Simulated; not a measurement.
# Zr2P2Bi2, r2SCAN +U: a self-consistent calculation at fixed positions

Program: an electronic-structure code (development build), plane waves with its own PAW datasets. The cell is a known structure type with other elements put in, then strained and with its atoms displaced. It was generated, and needn't be a real material.

## Input

Lengths are in Å, energies in eV and positions fractional. Keys for the starting density, mixing and convergence are left out.

```yaml
crystal:
  lattice:
    - [4.642974, 0.057189, 0.107622]
    - [0.057189, 4.568701, 0.065165]
    - [0.155118, 0.093925, 6.893026]
  atoms:
    - { symbol: Zr, position: [0.97759, 0.023659, 0.996601] }
    - { symbol: Zr, position: [0.476027, 0.524454, 0.973085] }
    - { symbol: P, position: [0.988403, 0.452268, 0.793862] }
    - { symbol: P, position: [0.455107, 0.01153, 0.196035] }
    - { symbol: Bi, position: [0.967141, 0.964009, 0.514756] }
    - { symbol: Bi, position: [0.511808, 0.543518, 0.509734] }
kpoints:
  mp_grid: { grid: [4, 4, 3], shift: [0.5, 0.5, 0.5] }
magnetization:
  spin_polarized: false
scf:
  occupations: { method: methfessel_paxton, width: 0.0194 }
  lower_state_search: "off"
hamiltonian:
  pseudopotentials: { kind: paw }
  xc: r2scan
  hubbard:
    projectors: all-electron-ortho-atomic
    sites: [{ species: Zr, l: d, u_eff: 2.66 }]
basis:
  ecutwfc: 500
```

## Result

- Free energy: -34725.9099 eV per cell, -5787.6517 eV per atom (its zero depends on the PAW datasets)
- Energy extrapolated to zero smearing: -34725.9099 eV per cell
- Valence electrons: 64
- k-points at the start of the run: 24
- Spin: not polarised

Electrons near each atom are the smooth valence density's integral over a sphere (radii in Å: Zr 1.40, P 1.39, Bi 1.40). The spheres may overlap, only waves up to 11 Å⁻¹ are summed, and the values aren't ionic charges.

| Atom | Electrons |
|---|---|
| Zr 1 | 10.07 |
| Zr 2 | 9.98 |
| P 3 | 4.83 |
| P 4 | 4.63 |
| Bi 5 | 12.86 |
| Bi 6 | 12.88 |

Eigenvalues of the Hubbard occupation matrices (for one spin):

- Zr 1 4d: 0.21 0.22 0.27 0.34 0.45
- Zr 2 4d: 0.20 0.21 0.24 0.33 0.49

Long-wave Fourier components of the smooth valence density, as its integral over the cell times exp(-iG·r), in electrons:

| h k l | d, Å | Re | Im |
|---|---|---|---|
| 0 0 1 | 6.886 | -3.12 | 4.01 |
| 1 0 0 | 4.638 | -0.07 | 2.33 |
| 0 1 0 | 4.566 | 0.24 | 4.26 |
| 1 0 1 | 3.930 | -0.79 | 1.41 |
| 0 1 1 | 3.854 | 0.28 | -11.2 |
| 1 0 -1 | 3.769 | 1.19 | -7.25 |
| 0 1 -1 | 3.759 | 0.16 | 0.67 |
| 0 0 2 | 3.443 | 27.4 | -0.42 |
| 1 1 0 | 3.294 | 24.8 | -0.70 |
| 1 -1 0 | 3.216 | 24.8 | 4.97 |
| 1 1 1 | 3.033 | -3.85 | 1.31 |
| 1 -1 1 | 2.928 | -6.85 | 4.02 |
| 1 1 -1 | 2.913 | -4.06 | -3.27 |
| 1 -1 -1 | 2.900 | -3.98 | -0.30 |

This state isn't known to be the ground state.
